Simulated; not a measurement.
# IrCl2, a composed functional: a self-consistent calculation at fixed positions

Program: an electronic-structure code (development build), plane waves with its own PAW datasets. The cell is a known structure type with other elements put in, then strained and with its atoms displaced. It was generated, and needn't be a real material.

## Input

Lengths are in Å, energies in eV and positions fractional. Keys for the starting density, mixing and convergence are left out.

```yaml
crystal:
  lattice:
    - [3.472089, -0.014785, 0.030119]
    - [-1.748848, 2.996627, -0.009838]
    - [0.058691, -1.982779, 5.704688]
  atoms:
    - { symbol: Ir, position: [0.011223, 0.997229, 0.010953], spin: 1.0 }
    - { symbol: Cl, position: [0.273289, 0.539151, 0.767789], spin: 0.0 }
    - { symbol: Cl, position: [0.738525, 0.493176, 0.229387], spin: 0.0 }
kpoints:
  mp_grid: { grid: [6, 6, 3], shift: [0, 0, 0] }
magnetization:
  spin_polarized: true
scf:
  occupations: { method: fermi_dirac }
hamiltonian:
  pseudopotentials: { kind: paw }
  xc:
    exchange: pbe
    correlation: pbe
    exx: { coeff: 0.341, omega: 0.235 }
basis:
  ecutwfc: 420
```

## Result

- Free energy: -14098.2755 eV per cell, -4699.4252 eV per atom (its zero depends on the PAW datasets)
- Energy extrapolated to zero smearing: -14098.2749 eV per cell
- Valence electrons: 31
- k-points at the start of the run: 56
- Spin: collinear
- Total spin moment of the cell: about 1.0 μB

Electrons near each atom are the smooth valence density's integral over a sphere (radii in Å: Ir 1.40, Cl 1.28). The spheres may overlap, only waves up to 11 Å⁻¹ are summed, and the values aren't ionic charges. The spin moments are the program's own, from other spheres that don't overlap.

| Atom | Electrons | Spin moment, μB |
|---|---|---|
| Ir 1 | 16.11 | 0.61 |
| Cl 2 | 6.38 | 0.10 |
| Cl 3 | 6.47 | 0.11 |

Long-wave Fourier components of the smooth valence density, as its integral over the cell times exp(-iG·r), in electrons:

| h k l | d, Å | Re | Im |
|---|---|---|---|
| 0 0 1 | 5.707 | 15.8 | -0.96 |
| 1 -1 0 | 2.961 | 9.58 | -0.87 |
| 1 0 0 | 2.955 | 9.08 | -0.68 |
| 0 1 -1 | 2.943 | 9.89 | 0.81 |
| 1 -1 1 | 2.854 | 2.95 | -1.98 |
| 0 0 2 | 2.854 | 3.21 | -1.43 |
| 0 1 0 | 2.825 | 3.15 | 0.80 |
| 1 0 -1 | 2.809 | 3.04 | 0.27 |
| 1 0 1 | 2.471 | 12.8 | -1.28 |
| 1 -1 -1 | 2.449 | 12.7 | 0.11 |
| 0 1 -2 | 2.447 | 12.4 | 0.68 |
| 1 -1 2 | 2.277 | 6.10 | -1.69 |
| 0 1 1 | 2.256 | 5.99 | -0.26 |
| 1 0 -2 | 2.234 | 6.38 | 0.50 |

This state isn't known to be the ground state.
